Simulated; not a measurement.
# F6TiRb2K, PBE +U: a self-consistent calculation at fixed positions

Program: an electronic-structure code (development build), plane waves with its own PAW datasets. The cell is strained, with displaced atoms. It was generated, and needn't be a real material.

## Input

Lengths are in Å, energies in eV and positions fractional. Keys for the starting density, mixing and convergence are left out.

```yaml
crystal:
  lattice:
    - [-0.259184, 4.365846, 4.343789]
    - [4.210324, -0.175426, 4.26003]
    - [4.199632, 4.271396, -0.164734]
  atoms:
    - { symbol: F, position: [0.785913, 0.222753, 0.181958] }
    - { symbol: F, position: [0.22201, 0.808158, 0.224735] }
    - { symbol: F, position: [0.211027, 0.781405, 0.760114] }
    - { symbol: F, position: [0.766806, 0.218857, 0.795596] }
    - { symbol: F, position: [0.219083, 0.202406, 0.787733] }
    - { symbol: F, position: [0.773526, 0.760638, 0.223688] }
    - { symbol: Ti, position: [0.00337, 0.984004, 0.98837] }
    - { symbol: Rb, position: [0.25339, 0.248029, 0.272357] }
    - { symbol: Rb, position: [0.773194, 0.699201, 0.758126] }
    - { symbol: K, position: [0.50187, 0.50242, 0.503778] }
kpoints:
  mp_grid: { grid: [4, 4, 4], shift: [0.0, 0.0, 0.0] }
magnetization:
  spin_polarized: true
scf:
  occupations: { method: fermi_dirac }
hamiltonian:
  pseudopotentials: { kind: paw }
  xc: pbe
  hubbard:
    projectors: all-electron-ortho-atomic
    sites: [{ species: Ti, l: d, u_eff: 5.88 }]
basis:
  ecutwfc: 420
```

## Result

- Free energy: -15432.1655 eV per cell, -1543.2165 eV per atom (its zero depends on the PAW datasets)
- Energy extrapolated to zero smearing: -15432.1655 eV per cell
- Valence electrons: 81
- k-points at the start of the run: 36
- Spin: collinear
- Total spin moment of the cell: about 1.0 μB

Electrons near each atom are the smooth valence density's integral over a sphere (radii in Å: F 0.96, Ti 1.40, Rb 1.40, K 1.40). The spheres may overlap, only waves up to 11 Å⁻¹ are summed, and the values aren't ionic charges. The spin moments are the program's own, from other spheres that don't overlap.

| Atom | Electrons | Spin moment, μB |
|---|---|---|
| F 1 | 6.77 | -0.01 |
| F 2 | 6.74 | 0.01 |
| F 3 | 6.78 | -0.01 |
| F 4 | 6.77 | 0.01 |
| F 5 | 6.77 | 0.01 |
| F 6 | 6.75 | 0.01 |
| Ti 7 | 12.02 | 0.68 |
| Rb 8 | 7.46 | 0.00 |
| Rb 9 | 7.46 | 0.00 |
| K 10 | 7.99 | 0.00 |

Eigenvalues of the Hubbard occupation matrices (spin up; spin down):

- Ti 7 3d: 0.09 0.09 0.17 0.20 0.99; 0.07 0.08 0.09 0.16 0.19

Long-wave Fourier components of the smooth valence density, as the integral over the cell of the density times exp(-iG·r), in electrons:

| h k l | d, Å | Re | Im |
|---|---|---|---|
| 1 0 0 | 5.219 | 10.5 | -0.01 |
| 0 1 0 | 5.085 | 8.84 | 0.64 |
| 0 0 1 | 5.070 | 10.5 | 1.17 |
| 1 1 1 | 4.819 | 9.49 | 2.21 |
| 1 0 1 | 4.399 | 17.1 | 4.99 |
| 1 1 0 | 4.378 | 17.1 | -2.80 |
| 0 1 1 | 4.323 | 17.7 | -2.36 |
| 1 -1 0 | 3.185 | 11.9 | -5.63 |
| 1 0 -1 | 3.169 | 12.4 | 1.72 |
| 0 1 -1 | 3.136 | 11.9 | -1.08 |
| 2 1 1 | 3.071 | 10.4 | 1.41 |
| 1 1 2 | 2.991 | 11.4 | -0.59 |
| 1 2 1 | 2.991 | 10.2 | -3.46 |
| 1 -1 -1 | 2.698 | -2.22 | 0.14 |

This state isn't known to be the ground state.
